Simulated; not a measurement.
# Se4Cm2, a composed functional: a self-consistent calculation at fixed positions

Program: an electronic-structure code (development build), plane waves with its own PAW datasets. The cell matches entry 9008340 of the Crystallography Open Database, at 1.033 times its volume per atom.

## Input

Lengths are in Å, energies in eV and positions fractional. Keys for the starting density, mixing and convergence are left out.

```yaml
crystal:
  lattice:
    - [4.14015083, 0.0, 0.0]
    - [0.0, 4.14015083, 0.0]
    - [0.0, 0.0, 8.45920954]
  atoms:
    - { symbol: Se, position: [0.0, 0.0, 0.0] }
    - { symbol: Se, position: [0.5, 0.5, 0.0] }
    - { symbol: Se, position: [0.5, 0.0, 0.63] }
    - { symbol: Se, position: [0.0, 0.5, 0.37] }
    - { symbol: Cm, position: [0.5, 0.0, 0.27], spin: 7.0 }
    - { symbol: Cm, position: [0.0, 0.5, 0.73], spin: 7.0 }
kpoints:
  mp_grid: { grid: [3, 3, 1], shift: [0, 0, 0] }
magnetization:
  spin_polarized: true
scf:
  occupations: { method: fermi_dirac }
hamiltonian:
  pseudopotentials: { kind: paw }
  xc:
    exchange: pbe
    correlation: pbe
    exx: [{ coeff: 0.354, omega: 0.789 }, { coeff: 0.104 }]
basis:
  ecutwfc: 420
```

## Result

The hybrid ran on the mesh above. Its free energy and density were then corrected to a 4×4×2 mesh, by adding the change that a PBE run showed between the two meshes.

- Free energy: -54272.3021 eV per cell, -9045.3837 eV per atom (its zero depends on the PAW datasets)
- Valence electrons: 100
- k-points at the start of the run: 3
- Spin: collinear
- Total spin moment of the cell: about 13.6 μB

Electrons near each atom are the smooth valence density's integral over a sphere (radii in Å: Se 1.40, Cm 1.40). The spheres may overlap, only waves up to 11 Å⁻¹ are summed, and the values aren't ionic charges. The spin moments are the program's own, from other spheres that don't overlap.

| Atom | Electrons | Spin moment, μB |
|---|---|---|
| Se 1 | 14.96 | -0.11 |
| Se 2 | 14.96 | -0.11 |
| Se 3 | 15.12 | -0.05 |
| Se 4 | 15.12 | -0.05 |
| Cm 5 | 15.27 | 6.87 |
| Cm 6 | 15.27 | 6.87 |

Long-wave Fourier components of the smooth valence density, as its integral over the cell times exp(-iG·r), in electrons:

| h k l | d, Å | Re | Im |
|---|---|---|---|
| 0 0 1 | 8.459 | 5.37 | 0.00 |
| 0 0 2 | 4.230 | -0.05 | 0.00 |
| 0 1 1 | 3.719 | 0.00 | -4.74 |
| 0 1 -1 | 3.719 | 0.00 | 4.74 |
| 1 0 1 | 3.719 | 0.00 | 4.74 |
| 1 0 -1 | 3.719 | 0.00 | -4.74 |
| 0 1 2 | 2.959 | 0.00 | -17.0 |
| 0 1 -2 | 2.959 | 0.00 | 17.0 |
| 1 0 2 | 2.959 | 0.00 | 17.0 |
| 1 0 -2 | 2.959 | 0.00 | -17.0 |
| 1 1 0 | 2.928 | -18.7 | 0.00 |
| 1 -1 0 | 2.928 | -18.7 | 0.00 |
| 0 0 3 | 2.820 | 43.3 | 0.00 |
| 1 1 1 | 2.767 | 36.9 | 0.00 |

This state isn't known to be the ground state. An open f shell has many self-consistent states, and a run often ends in a higher one.
